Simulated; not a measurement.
# Na4HgP2, a composed functional: a self-consistent calculation at fixed positions

Program: an electronic-structure code (development build), plane waves with its own PAW datasets. The cell is a known structure type with other elements put in, at an estimated volume, with no exact symmetry. It was generated, and needn't be a real material.

## Input

Lengths are in Å, energies in eV and positions fractional. Keys for the starting density, mixing and convergence are left out.

```yaml
crystal:
  lattice:
    - [4.95568398, 0.02761549, -0.05773216]
    - [-2.45392601, 4.33046768, -0.01451043]
    - [-0.11372754, -2.98101505, 8.52560492]
  atoms:
    - { symbol: Na, position: [0.219309, 0.420838, 0.595704] }
    - { symbol: Na, position: [0.717825, 0.52286, 0.384739] }
    - { symbol: Hg, position: [0.962094, 0.024832, 0.028604] }
    - { symbol: P, position: [0.076659, 0.190783, 0.301497] }
    - { symbol: P, position: [0.952492, 0.802176, 0.710202] }
    - { symbol: Na, position: [0.430182, 0.761555, 0.239612] }
    - { symbol: Na, position: [0.612308, 0.178157, 0.789553] }
kpoints:
  mp_grid: { grid: [4, 5, 2], shift: [0.0, 0.0, 0.0] }
magnetization:
  spin_polarized: false
scf:
  occupations: { method: fermi_dirac }
  lower_state_search: "off"
hamiltonian:
  pseudopotentials: { kind: paw }
  xc:
    exchange: { pbe: { weight: 1.0, kappa: 0.946, mu: 0.1431 } }
    correlation: { pbe: { weight: 1.0, beta: 0.0708 } }
basis:
  ecutwfc: 420
```

## Result

- Free energy: -21076.7124 eV per cell, -3010.9589 eV per atom (its zero depends on the PAW datasets)
- Energy extrapolated to zero smearing: -21076.7090 eV per cell
- Valence electrons: 66
- k-points at the start of the run: 22
- Spin: not polarised

Electrons near each atom are the smooth valence density's integral over a sphere (radii in Å: Na 1.40, Hg 1.40, P 1.39). The spheres may overlap, only waves up to 11 Å⁻¹ are summed, and the values aren't ionic charges.

| Atom | Electrons |
|---|---|
| Na 1 | 8.37 |
| Na 2 | 8.34 |
| Hg 3 | 18.64 |
| P 4 | 4.58 |
| P 5 | 4.26 |
| Na 6 | 8.32 |
| Na 7 | 8.27 |

Long-wave Fourier components of the smooth valence density, as its integral over the cell times exp(-iG·r), in electrons:

| h k l | d, Å | Re | Im |
|---|---|---|---|
| 0 0 1 | 8.494 | 5.06 | -4.22 |
| 0 1 -1 | 4.296 | 15.9 | -2.15 |
| 0 0 2 | 4.247 | -1.37 | -1.99 |
| 1 0 0 | 4.242 | 8.48 | 4.78 |
| 1 -1 0 | 4.232 | 12.9 | 9.12 |
| 1 0 -1 | 4.132 | 11.7 | 4.73 |
| 0 1 0 | 4.087 | 7.10 | -4.11 |
| 1 -1 1 | 4.048 | 13.0 | -1.50 |
| 0 1 -2 | 3.622 | 3.78 | -0.21 |
| 1 -1 -1 | 3.572 | 1.29 | 10.4 |
| 1 0 1 | 3.529 | 10.3 | 5.46 |
| 1 0 -2 | 3.347 | 33.5 | 9.39 |
| 0 1 1 | 3.274 | 34.5 | 0.06 |
| 1 -1 2 | 3.263 | 33.7 | -2.89 |

This state isn't known to be the ground state.
